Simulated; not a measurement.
# TiRb2Cl6, a composed functional: a self-consistent calculation at fixed positions

Program: an electronic-structure code (development build), plane waves with its own PAW datasets. The cell is a slab in vacuum. It was generated, and needn't be a real material.

## Input

Lengths are in Å, energies in eV and positions fractional. Keys for the starting density, mixing and convergence are left out.

```yaml
crystal:
  lattice:
    - [7.109429, 0.0, 0.0]
    - [-3.667209, -6.102318, 0.0]
    - [0.0, 0.0, 19.96756374]
  atoms:
    - { symbol: Ti, position: [0.822963, 0.161054, 0.49808836] }
    - { symbol: Rb, position: [0.463748, 0.457242, 0.57430961] }
    - { symbol: Rb, position: [0.14871, 0.822128, 0.42569039] }
    - { symbol: Cl, position: [0.675813, 0.312915, 0.4353918] }
    - { symbol: Cl, position: [0.964997, 0.438565, 0.56586349] }
    - { symbol: Cl, position: [0.964741, 0.975941, 0.57184248] }
    - { symbol: Cl, position: [0.670011, 0.829904, 0.43229003] }
    - { symbol: Cl, position: [0.491387, 0.974399, 0.56695459] }
    - { symbol: Cl, position: [0.154743, 0.317838, 0.43408571] }
kpoints:
  mp_grid: { grid: [3, 3, 1], shift: [0.0, 0.0, 0.0] }
magnetization:
  spin_polarized: true
scf:
  occupations: { method: gaussian, width: 0.0977 }
hamiltonian:
  pseudopotentials: { kind: paw }
  xc: { exchange: { slater: 0.57, rpbe: 0.43 }, correlation: pbesol }
efield:
  axis: 3
  dipole_correction: true
basis:
  ecutwfc: 420
```

## Result

- Free energy: -15196.2483 eV per cell, -1688.4720 eV per atom (its zero depends on the PAW datasets)
- Energy extrapolated to zero smearing: -15196.2483 eV per cell
- Valence electrons: 72
- k-points at the start of the run: 5
- Spin: collinear, with every site's spin moment under 0.01 μB

Electrons near each atom are the smooth valence density's integral over a sphere (radii in Å: Ti 1.40, Rb 1.40, Cl 1.28). The spheres may overlap, only waves up to 11 Å⁻¹ are summed, and the values aren't ionic charges.

| Atom | Electrons |
|---|---|
| Ti 1 | 11.14 |
| Rb 2 | 7.43 |
| Rb 3 | 7.42 |
| Cl 4 | 6.23 |
| Cl 5 | 6.25 |
| Cl 6 | 6.17 |
| Cl 7 | 6.18 |
| Cl 8 | 6.17 |
| Cl 9 | 6.18 |

Long-wave Fourier components of the smooth valence density, as its integral over the cell times exp(-iG·r), in electrons:

| h k l | d, Å | Re | Im |
|---|---|---|---|
| 0 0 1 | 19.968 | -65.3 | 0.13 |
| 0 0 2 | 9.984 | 47.4 | -0.10 |
| 0 0 3 | 6.656 | -24.1 | -0.14 |
| 1 -1 0 | 6.192 | -4.95 | 9.97 |
| 0 1 0 | 6.102 | 6.28 | -10.3 |
| 1 0 0 | 6.094 | 5.34 | 9.86 |
| 1 -1 1 | 5.914 | 4.14 | -8.40 |
| 1 -1 -1 | 5.914 | 6.08 | -11.2 |
| 0 1 1 | 5.836 | -4.62 | 9.25 |
| 0 1 -1 | 5.836 | -7.48 | 11.0 |
| 1 0 1 | 5.828 | -5.54 | -11.4 |
| 1 0 -1 | 5.828 | -4.81 | -8.18 |
| 1 -1 2 | 5.262 | -3.87 | 7.08 |
| 1 -1 -2 | 5.262 | -7.10 | 11.5 |

This state isn't known to be the ground state.
